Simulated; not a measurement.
# Tl3S3As, r2SCAN: a self-consistent calculation at fixed positions

Program: an electronic-structure code (development build), plane waves with its own PAW datasets. The cell is a known structure type with other elements put in, then strained and with its atoms displaced. It was generated, and needn't be a real material.

## Input

Lengths are in Å, energies in eV and positions fractional. Keys for the starting density, mixing and convergence are left out.

```yaml
crystal:
  lattice:
    - [4.628504, 2.682868, 2.272432]
    - [-4.654294, 2.791324, 2.195576]
    - [0.08103, -5.468303, 2.226896]
  atoms:
    - { symbol: Tl, position: [0.204968, 0.201692, 0.588283] }
    - { symbol: Tl, position: [0.599656, 0.213784, 0.20461] }
    - { symbol: Tl, position: [0.202107, 0.591735, 0.204278] }
    - { symbol: S, position: [0.669052, 0.655682, 0.04792] }
    - { symbol: S, position: [0.033785, 0.649872, 0.643679] }
    - { symbol: S, position: [0.653451, 0.03386, 0.644985] }
    - { symbol: As, position: [0.752507, 0.75287, 0.749399] }
kpoints:
  mp_grid: { grid: [4, 4, 4], shift: [0.5, 0.5, 0.5] }
magnetization:
  spin_polarized: false
scf:
  occupations: { method: fermi_dirac }
  lower_state_search: "off"
hamiltonian:
  pseudopotentials: { kind: paw }
  xc: r2scan
basis:
  ecutwfc: 500
```

## Result

- Free energy: -41958.2391 eV per cell, -5994.0342 eV per atom (its zero depends on the PAW datasets)
- Energy extrapolated to zero smearing: -41958.2194 eV per cell
- Valence electrons: 72
- k-points at the start of the run: 32
- Spin: not polarised

Electrons near each atom are the smooth valence density's integral over a sphere (radii in Å: Tl 1.40, S 1.32, As 1.40). The spheres may overlap, only waves up to 11 Å⁻¹ are summed, and the values aren't ionic charges.

| Atom | Electrons |
|---|---|
| Tl 1 | 11.21 |
| Tl 2 | 11.22 |
| Tl 3 | 11.22 |
| S 4 | 5.38 |
| S 5 | 5.49 |
| S 6 | 5.44 |
| As 7 | 14.74 |

Long-wave Fourier components of the smooth valence density, as its integral over the cell times exp(-iG·r), in electrons:

| h k l | d, Å | Re | Im |
|---|---|---|---|
| 0 0 1 | 5.181 | -4.25 | 4.44 |
| 1 0 0 | 5.173 | -2.59 | 6.00 |
| 0 1 0 | 5.141 | -3.76 | 5.19 |
| 0 1 -1 | 4.760 | 4.94 | -1.03 |
| 1 0 -1 | 4.665 | 5.02 | 0.43 |
| 1 -1 0 | 4.640 | 5.20 | -0.63 |
| 1 -1 1 | 3.505 | -4.49 | 21.8 |
| 1 1 -1 | 3.501 | -3.55 | 22.5 |
| 1 -1 -1 | 3.410 | -4.09 | -21.8 |
| 1 0 1 | 3.111 | -14.5 | 12.3 |
| 1 1 0 | 3.101 | -14.8 | 12.4 |
| 0 1 1 | 3.071 | -15.2 | 12.7 |
| 0 1 -2 | 2.829 | 7.06 | -8.92 |
| 0 2 -1 | 2.810 | 6.77 | 8.38 |

This state isn't known to be the ground state.
